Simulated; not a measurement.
# DyN, a composed functional: a self-consistent calculation at fixed positions

Program: an electronic-structure code (development build), plane waves with its own PAW datasets. The cell is a known structure type with other elements put in, at an estimated volume. It was generated, and needn't be a real material.

## Input

Lengths are in Å, energies in eV and positions fractional. Keys for the starting density, mixing and convergence are left out.

```yaml
crystal:
  lattice:
    - [0.0, 2.424392, 2.424392]
    - [2.424392, 0.0, 2.424392]
    - [2.424392, 2.424392, 0.0]
  atoms:
    - { symbol: Dy, position: [0.0, 0.0, 0.0], spin: 5.0 }
    - { symbol: "N", position: [0.5, 0.5, 0.5] }
kpoints:
  mp_grid: { grid: [6, 6, 6], shift: [0, 0, 0] }
magnetization:
  spin_polarized: true
scf:
  occupations: { method: gaussian, width: 0.1349 }
hamiltonian:
  pseudopotentials: { kind: paw }
  xc:
    exchange: pbe
    correlation: pbe
    exx: { coeff: 0.432, omega: 0.311 }
basis:
  ecutwfc: 420
```

## Result

- Free energy: -10994.8252 eV per cell, -5497.4126 eV per atom (its zero depends on the PAW datasets)
- Energy extrapolated to zero smearing: -10994.8252 eV per cell
- Valence electrons: 25
- k-points at the start of the run: 16
- Spin: collinear
- Total spin moment of the cell: about 5.0 μB

Electrons near each atom are the smooth valence density's integral over a sphere (radii in Å: Dy 1.40, N 1.02). The spheres may overlap, only waves up to 11 Å⁻¹ are summed, and the values aren't ionic charges. The spin moments are the program's own, from other spheres that don't overlap.

| Atom | Electrons | Spin moment, μB |
|---|---|---|
| Dy 1 | 17.88 | 4.99 |
| N 2 | 4.93 | -0.07 |

Long-wave Fourier components of the smooth valence density, as its integral over the cell times exp(-iG·r), in electrons:

| h k l | d, Å | Re | Im |
|---|---|---|---|
| 0 0 1 | 2.799 | 8.57 | 0.00 |
| 0 1 0 | 2.799 | 8.55 | 0.00 |
| 1 0 0 | 2.799 | 8.55 | 0.00 |
| 1 1 1 | 2.799 | 8.55 | 0.00 |
| 0 1 1 | 2.424 | 13.4 | 0.00 |
| 1 0 1 | 2.424 | 13.4 | 0.00 |
| 1 1 0 | 2.424 | 13.4 | 0.00 |
| 0 1 -1 | 1.714 | 8.28 | 0.00 |
| 1 0 -1 | 1.714 | 8.28 | 0.00 |
| 1 1 2 | 1.714 | 8.28 | 0.00 |
| 1 2 1 | 1.714 | 8.26 | 0.00 |
| 1 -1 0 | 1.714 | 8.26 | 0.00 |
| 2 1 1 | 1.714 | 8.26 | 0.00 |
| 0 1 2 | 1.462 | 4.32 | 0.00 |

A later search on this cell and these settings reached a lower state, so the state above isn't the ground state. An open f shell has many self-consistent states, and a run often ends in a higher one.
